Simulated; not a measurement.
# HoTe2, PBE: a self-consistent calculation at fixed positions

Program: an electronic-structure code (development build), plane waves with its own PAW datasets. The system is an isolated atom, molecule or cluster in a periodic box.

## Input

Lengths are in Å, energies in eV and positions fractional. Keys for the starting density, mixing and convergence are left out.

```yaml
crystal:
  lattice:
    - [15.245196, 0.0, 0.0]
    - [0.0, 15.245196, 0.0]
    - [0.0, 0.0, 15.245196]
  atoms:
    - { symbol: Ho, position: [0.5, 0.5, 0.5], spin: 4 }
    - { symbol: Te, position: [0.310424302, 0.5, 0.5] }
    - { symbol: Te, position: [0.689575698, 0.5, 0.5] }
kpoints:
  mp_grid: { grid: [1, 1, 1], shift: [0.0, 0.0, 0.0] }
magnetization:
  spin_polarized: true
scf:
  occupations: { method: gaussian, width: 0.1797 }
hamiltonian:
  pseudopotentials: { kind: paw }
  xc: pbe
basis:
  ecutwfc: 420
```

## Result

- Free energy: -25277.6093 eV per cell, -8425.8698 eV per atom (its zero depends on the PAW datasets)
- Energy extrapolated to zero smearing: -25277.5735 eV per cell
- Valence electrons: 53
- k-points at the start of the run: 1 (the crystal's symmetry wasn't imposed)
- Spin: collinear
- Total spin moment of the cell: about 5.0 μB

Electrons near each atom are the smooth valence density's integral over a sphere (radii in Å: Ho 1.40, Te 1.40). The spheres may overlap, only waves up to 11 Å⁻¹ are summed, and the values aren't ionic charges. The spin moments are the program's own, from other spheres that don't overlap.

| Atom | Electrons | Spin moment, μB |
|---|---|---|
| Ho 1 | 18.80 | 3.41 |
| Te 2 | 14.02 | 0.36 |
| Te 3 | 14.02 | 0.36 |

Long-wave Fourier components of the smooth valence density, as its integral over the cell times exp(-iG·r), in electrons:

| h k l | d, Å | Re | Im |
|---|---|---|---|
| 0 0 1 | 15.245 | -51.7 | 0.00 |
| 0 1 0 | 15.245 | -51.7 | 0.00 |
| 1 0 0 | 15.245 | -31.7 | 0.00 |
| 0 1 1 | 10.780 | 50.5 | 0.00 |
| 0 1 -1 | 10.780 | 50.5 | 0.00 |
| 1 0 1 | 10.780 | 31.0 | 0.00 |
| 1 0 -1 | 10.780 | 31.0 | 0.00 |
| 1 1 0 | 10.780 | 31.0 | 0.00 |
| 1 -1 0 | 10.780 | 31.0 | 0.00 |
| 1 1 1 | 8.802 | -30.4 | 0.00 |
| 1 1 -1 | 8.802 | -30.4 | 0.00 |
| 1 -1 1 | 8.802 | -30.4 | 0.00 |
| 1 -1 -1 | 8.802 | -30.4 | 0.00 |
| 0 0 2 | 7.623 | 48.3 | 0.00 |

This state isn't known to be the ground state.
